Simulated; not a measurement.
# Sm2Fe2Si4, PBE: a self-consistent calculation at fixed positions

Program: an electronic-structure code (development build), plane waves with its own PAW datasets. The cell is a known structure type with other elements put in, then strained and with its atoms displaced. It was generated, and needn't be a real material.

## Input

Lengths are in Å, energies in eV and positions fractional. Keys for the starting density, mixing and convergence are left out.

```yaml
crystal:
  lattice:
    - [3.976517, 0.004444, -0.067797]
    - [1.979015, -8.346666, -0.160446]
    - [0.066502, -0.059681, -3.903769]
  atoms:
    - { symbol: Sm, position: [0.102929, 0.794222, 0.73826] }
    - { symbol: Sm, position: [0.899355, 0.211741, 0.251775] }
    - { symbol: Fe, position: [0.743252, 0.489732, 0.751328] }
    - { symbol: Fe, position: [0.250299, 0.514245, 0.236587] }
    - { symbol: Si, position: [0.45745, 0.080277, 0.756773] }
    - { symbol: Si, position: [0.551666, 0.912499, 0.255502] }
    - { symbol: Si, position: [0.325544, 0.351473, 0.748603] }
    - { symbol: Si, position: [0.672352, 0.642034, 0.241528] }
kpoints:
  mp_grid: { grid: [5, 2, 5], shift: [0.0, 0.0, 0.5] }
magnetization:
  spin_polarized: false
scf:
  occupations: { method: fermi_dirac }
  lower_state_search: "off"
hamiltonian:
  pseudopotentials: { kind: paw }
  xc: pbe
basis:
  ecutwfc: 420
```

## Result

- Free energy: -27989.2253 eV per cell, -3498.6532 eV per atom (its zero depends on the PAW datasets)
- Energy extrapolated to zero smearing: -27988.4868 eV per cell
- Valence electrons: 80
- k-points at the start of the run: 26
- Spin: not polarised

Electrons near each atom are the smooth valence density's integral over a sphere (radii in Å: Sm 1.40, Fe 1.40, Si 1.40). The spheres may overlap, only waves up to 11 Å⁻¹ are summed, and the values aren't ionic charges.

| Atom | Electrons |
|---|---|
| Sm 1 | 13.83 |
| Sm 2 | 13.81 |
| Fe 3 | 16.11 |
| Fe 4 | 16.11 |
| Si 5 | 3.67 |
| Si 6 | 3.68 |
| Si 7 | 3.94 |
| Si 8 | 4.03 |

Long-wave Fourier components of the smooth valence density, as its integral over the cell times exp(-iG·r), in electrons:

| h k l | d, Å | Re | Im |
|---|---|---|---|
| 0 1 0 | 8.346 | -21.3 | 0.29 |
| 0 2 0 | 4.173 | 7.82 | 0.13 |
| 0 0 1 | 3.901 | 0.39 | 0.02 |
| 1 0 0 | 3.869 | 11.3 | -0.04 |
| 1 1 0 | 3.864 | 14.2 | -0.44 |
| 0 1 1 | 3.576 | -14.7 | -0.12 |
| 0 1 -1 | 3.493 | 11.7 | -0.88 |
| 1 -1 0 | 3.239 | -7.33 | -0.07 |
| 1 2 0 | 3.230 | -10.9 | 0.45 |
| 0 2 1 | 2.894 | -10.2 | -0.12 |
| 0 2 -1 | 2.807 | 13.1 | -0.99 |
| 1 1 1 | 2.802 | 9.39 | 0.87 |
| 1 0 1 | 2.784 | -10.9 | -1.04 |
| 0 3 0 | 2.782 | -30.8 | 1.54 |

This state isn't known to be the ground state.
